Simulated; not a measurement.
# Co4Sb4S4, r2SCAN +U: a self-consistent calculation at fixed positions

Program: an electronic-structure code (development build), plane waves with its own PAW datasets. The cell matches entry 9004093 of the Crystallography Open Database, at 0.967 times its volume per atom.

## Input

Lengths are in Å, energies in eV and positions fractional. Keys for the starting density, mixing and convergence are left out.

```yaml
crystal:
  lattice:
    - [4.81940329, 0.0, 0.0]
    - [0.0, 5.78763555, 0.0]
    - [0.0, 0.0, 7.13663332]
  atoms:
    - { symbol: Co, position: [0.2806, 0.0, 0.0], spin: 3.0 }
    - { symbol: Co, position: [0.2806, 0.0, 0.5], spin: -3.0 }
    - { symbol: Co, position: [0.7194, 0.5, 0.25], spin: 3.0 }
    - { symbol: Co, position: [0.7194, 0.5, 0.75], spin: -3.0 }
    - { symbol: Sb, position: [0.0412, 0.374, 0.0] }
    - { symbol: Sb, position: [0.0412, 0.374, 0.5] }
    - { symbol: Sb, position: [0.9588, 0.874, 0.25] }
    - { symbol: Sb, position: [0.9588, 0.874, 0.75] }
    - { symbol: S, position: [0.454, 0.6337, 0.0] }
    - { symbol: S, position: [0.454, 0.6337, 0.5] }
    - { symbol: S, position: [0.546, 0.1337, 0.25] }
    - { symbol: S, position: [0.546, 0.1337, 0.75] }
kpoints:
  mp_grid: { grid: [4, 3, 3], shift: [0.0, 0.5, 0.5] }
magnetization:
  spin_polarized: true
scf:
  occupations: { method: fermi_dirac }
hamiltonian:
  pseudopotentials: { kind: paw }
  xc: r2scan
  hubbard:
    projectors: all-electron-ortho-atomic
    sites: [{ species: Co, l: d, u_eff: 1.47 }]
basis:
  ecutwfc: 500
```

## Result

- Free energy: -50146.3403 eV per cell, -4178.8617 eV per atom (its zero depends on the PAW datasets)
- Energy extrapolated to zero smearing: -50146.3300 eV per cell
- Valence electrons: 152
- k-points at the start of the run: 14
- Spin: collinear
- Total spin moment of the cell: about 0.0 μB

Electrons near each atom are the smooth valence density's integral over a sphere (radii in Å: Co 1.39, Sb 1.40, S 1.32). The spheres may overlap, only waves up to 11 Å⁻¹ are summed, and the values aren't ionic charges. The spin moments are the program's own, from other spheres that don't overlap.

| Atom | Electrons | Spin moment, μB |
|---|---|---|
| Co 1 | 17.21 | 0.39 |
| Co 2 | 17.21 | -0.39 |
| Co 3 | 17.21 | 0.39 |
| Co 4 | 17.21 | -0.39 |
| Sb 5 | 13.29 | -0.01 |
| Sb 6 | 13.29 | 0.01 |
| Sb 7 | 13.29 | -0.01 |
| Sb 8 | 13.29 | 0.01 |
| S 9 | 5.51 | -0.01 |
| S 10 | 5.51 | 0.01 |
| S 11 | 5.51 | -0.01 |
| S 12 | 5.51 | 0.01 |

Long-wave Fourier components of the smooth valence density, as its integral over the cell times exp(-iG·r), in electrons:

| h k l | d, Å | Re | Im |
|---|---|---|---|
| 1 0 0 | 4.819 | 17.7 | 0.00 |
| 1 1 0 | 3.704 | -4.59 | -44.6 |
| 1 -1 0 | 3.704 | 4.59 | -44.6 |
| 0 1 2 | 3.037 | 18.8 | -17.6 |
| 0 1 -2 | 3.037 | 18.8 | -17.6 |
| 0 2 0 | 2.894 | 48.3 | 24.6 |
| 1 0 2 | 2.868 | 0.00 | -60.2 |
| 1 0 -2 | 2.868 | 0.00 | -60.2 |
| 1 1 2 | 2.570 | -24.7 | -26.6 |
| 1 1 -2 | 2.570 | -24.7 | -26.5 |
| 1 -1 2 | 2.570 | -24.7 | 26.6 |
| 1 -1 -2 | 2.570 | -24.7 | 26.5 |
| 1 2 0 | 2.481 | -8.07 | 35.5 |
| 1 -2 0 | 2.481 | -8.07 | -35.5 |

This state isn't known to be the ground state.
